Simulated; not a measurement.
# Ni2S2Tl, r2SCAN with spin-orbit coupling: a self-consistent calculation at fixed positions

Program: an electronic-structure code (development build), plane waves with its own PAW datasets. The cell matches entry 1538745 of the Crystallography Open Database, at 0.975 times its volume per atom.

## Input

Lengths are in Å, energies in eV and positions fractional. Keys for the starting density, mixing and convergence are left out.

```yaml
crystal:
  lattice:
    - [0.0, 3.759613, 0.0]
    - [3.759613, 0.0, 0.0]
    - [1.879807, 1.879807, -6.330467]
  atoms:
    - { symbol: Ni, position: [0.75, 0.25, 0.5], spin: 2, spin_axis: [0.27378, 0.27378, -0.922] }
    - { symbol: Ni, position: [0.25, 0.75, 0.5], spin: 2, spin_axis: [0.27378, 0.27378, -0.922] }
    - { symbol: S, position: [0.36, 0.36, 0.28] }
    - { symbol: S, position: [0.64, 0.64, 0.72] }
    - { symbol: Tl, position: [0.0, 0.0, 0.0] }
kpoints:
  mp_grid: { grid: [5, 5, 3], shift: [0.0, 0.0, 0.0] }
magnetization:
  noncollinear: true
  spin_orbit: true
scf:
  occupations: { method: fermi_dirac }
hamiltonian:
  pseudopotentials: { kind: paw_fr }
  xc: r2scan
basis:
  ecutwfc: 500
```

## Result

- Free energy: -24925.8902 eV per cell, -4985.1780 eV per atom (its zero depends on the PAW datasets)
- Energy extrapolated to zero smearing: -24925.8333 eV per cell
- Valence electrons: 61
- k-points at the start of the run: 24
- Spin: spinor wavefunctions
- Total spin moment of the cell: about (0.7, 0.7, -2.4) μB

Electrons near each atom are the smooth valence density's integral over a sphere (radii in Å: Ni 1.38, S 1.32, Tl 1.40). The spheres may overlap, only waves up to 11 Å⁻¹ are summed, and the values aren't ionic charges. The spin moments are the program's own, under a smooth weight round each atom that overlaps its neighbours', so an atom can show some of a neighbour's spin and they needn't add up to the total.

| Atom | Electrons | Spin moment (x, y, z), μB |
|---|---|---|
| Ni 1 | 17.78 | 0.27, 0.27, -0.92 |
| Ni 2 | 17.78 | 0.27, 0.27, -0.92 |
| S 3 | 5.44 | 0.06, 0.06, -0.21 |
| S 4 | 5.44 | 0.06, 0.06, -0.21 |
| Tl 5 | 11.23 | 0.00, 0.00, -0.01 |

Long-wave Fourier components of the smooth valence density, as its integral over the cell times exp(-iG·r), in electrons:

| h k l | d, Å | Re | Im |
|---|---|---|---|
| 0 0 1 | 6.330 | -24.3 | 0.00 |
| 0 1 1 | 3.604 | 3.85 | 0.00 |
| 1 0 1 | 3.604 | 3.85 | 0.00 |
| 0 1 0 | 3.604 | 3.85 | 0.00 |
| 1 0 0 | 3.604 | 3.85 | 0.00 |
| 0 0 2 | 3.165 | 29.8 | 0.00 |
| 0 1 2 | 2.807 | 10.4 | 0.00 |
| 1 0 2 | 2.807 | 10.4 | 0.00 |
| 0 1 -1 | 2.807 | 10.5 | 0.00 |
| 1 0 -1 | 2.807 | 10.5 | 0.00 |
| 1 -1 0 | 2.658 | -15.4 | 0.00 |
| 1 1 1 | 2.658 | -15.4 | 0.00 |
| 1 1 2 | 2.451 | 29.1 | 0.00 |
| 1 -1 1 | 2.451 | 29.1 | 0.00 |

This state isn't known to be the ground state.
